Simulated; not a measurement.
# SLu, BLYP: a self-consistent calculation at fixed positions

Program: an electronic-structure code (development build), plane waves with its own PAW datasets. The cell matches entry 1537812 of the Crystallography Open Database, at 1.014 times its volume per atom.

## Input

Lengths are in Å, energies in eV and positions fractional. Keys for the starting density, mixing and convergence are left out.

```yaml
crystal:
  lattice:
    - [0.0, 2.671916, 2.671916]
    - [2.671916, 0.0, 2.671916]
    - [2.671916, 2.671916, 0.0]
  atoms:
    - { symbol: S, position: [0.5, 0.5, 0.5] }
    - { symbol: Lu, position: [0.0, 0.0, 0.0] }
kpoints:
  mp_grid: { grid: [6, 6, 6], shift: [0.0, 0.0, 0.0] }
magnetization:
  spin_polarized: false
scf:
  occupations: { method: methfessel_paxton, width: 0.0101 }
  lower_state_search: "off"
hamiltonian:
  pseudopotentials: { kind: paw }
  xc: blyp
basis:
  ecutwfc: 420
```

## Result

- Free energy: -15666.0372 eV per cell, -7833.0186 eV per atom (its zero depends on the PAW datasets)
- Energy extrapolated to zero smearing: -15666.0371 eV per cell
- Valence electrons: 31
- k-points at the start of the run: 16
- Spin: not polarised

Electrons near each atom are the smooth valence density's integral over a sphere (radii in Å: S 1.32, Lu 1.40). The spheres may overlap, only waves up to 11 Å⁻¹ are summed, and the values aren't ionic charges.

| Atom | Electrons |
|---|---|
| S 1 | 5.65 |
| Lu 2 | 23.07 |

Long-wave Fourier components of the smooth valence density, as its integral over the cell times exp(-iG·r), in electrons:

| h k l | d, Å | Re | Im |
|---|---|---|---|
| 0 0 1 | 3.085 | 14.7 | 0.00 |
| 0 1 0 | 3.085 | 14.7 | 0.00 |
| 1 0 0 | 3.085 | 14.7 | 0.00 |
| 1 1 1 | 3.085 | 14.7 | 0.00 |
| 0 1 1 | 2.672 | 18.1 | 0.00 |
| 1 0 1 | 2.672 | 18.1 | 0.00 |
| 1 1 0 | 2.672 | 18.1 | 0.00 |
| 0 1 -1 | 1.889 | 12.4 | 0.00 |
| 1 0 -1 | 1.889 | 12.4 | 0.00 |
| 1 1 2 | 1.889 | 12.4 | 0.00 |
| 1 -1 0 | 1.889 | 12.4 | 0.00 |
| 1 2 1 | 1.889 | 12.4 | 0.00 |
| 2 1 1 | 1.889 | 12.4 | 0.00 |
| 0 1 2 | 1.611 | 9.49 | 0.00 |

This state isn't known to be the ground state.
